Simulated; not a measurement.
# Ta, LDA: a self-consistent calculation at fixed positions

Program: an electronic-structure code (development build), plane waves with its own PAW datasets. The cell is a known structure type with other elements put in, at an estimated volume. It was generated, and needn't be a real material.

## Input

Lengths are in Å, energies in eV and positions fractional. Keys for the starting density, mixing and convergence are left out.

```yaml
crystal:
  lattice:
    - [-1.618031, 1.618031, 1.618031]
    - [1.618031, -1.618031, 1.618031]
    - [1.618031, 1.618031, -1.618031]
  atoms:
    - { symbol: Ta, position: [0.0, 0.0, 0.0] }
kpoints:
  mp_grid: { grid: [8, 8, 8], shift: [0.5, 0.5, 0.5] }
magnetization:
  spin_polarized: false
scf:
  occupations: { method: gaussian, width: 0.1323 }
  lower_state_search: "off"
hamiltonian:
  pseudopotentials: { kind: paw }
  xc: lda
basis:
  ecutwfc: 420
```

## Result

- Free energy: -9682.5755 eV per cell, -9682.5755 eV per atom (its zero depends on the PAW datasets)
- Energy extrapolated to zero smearing: -9682.5673 eV per cell
- Valence electrons: 13
- k-points at the start of the run: 26
- Spin: not polarised

Electrons near each atom are the smooth valence density's integral over a sphere (radii in Å: Ta 1.40). The spheres may overlap, only waves up to 11 Å⁻¹ are summed, and the values aren't ionic charges.

| Atom | Electrons |
|---|---|
| Ta 1 | 11.55 |

Long-wave Fourier components of the smooth valence density, as its integral over the cell times exp(-iG·r), in electrons:

| h k l | d, Å | Re | Im |
|---|---|---|---|
| 0 0 1 | 2.288 | 4.44 | 0.00 |
| 0 1 0 | 2.288 | 4.44 | 0.00 |
| 0 1 -1 | 2.288 | 4.44 | 0.00 |
| 1 0 0 | 2.288 | 4.44 | 0.00 |
| 1 0 -1 | 2.288 | 4.44 | 0.00 |
| 1 -1 0 | 2.288 | 4.44 | 0.00 |
| 1 1 -1 | 1.618 | 2.01 | 0.00 |
| 1 -1 1 | 1.618 | 2.01 | 0.00 |
| 1 -1 -1 | 1.618 | 2.01 | 0.00 |
| 0 1 1 | 1.321 | 0.88 | 0.00 |
| 0 1 -2 | 1.321 | 0.88 | 0.00 |
| 0 2 -1 | 1.321 | 0.88 | 0.00 |
| 1 0 1 | 1.321 | 0.88 | 0.00 |
| 1 0 -2 | 1.321 | 0.88 | 0.00 |

This state isn't known to be the ground state.
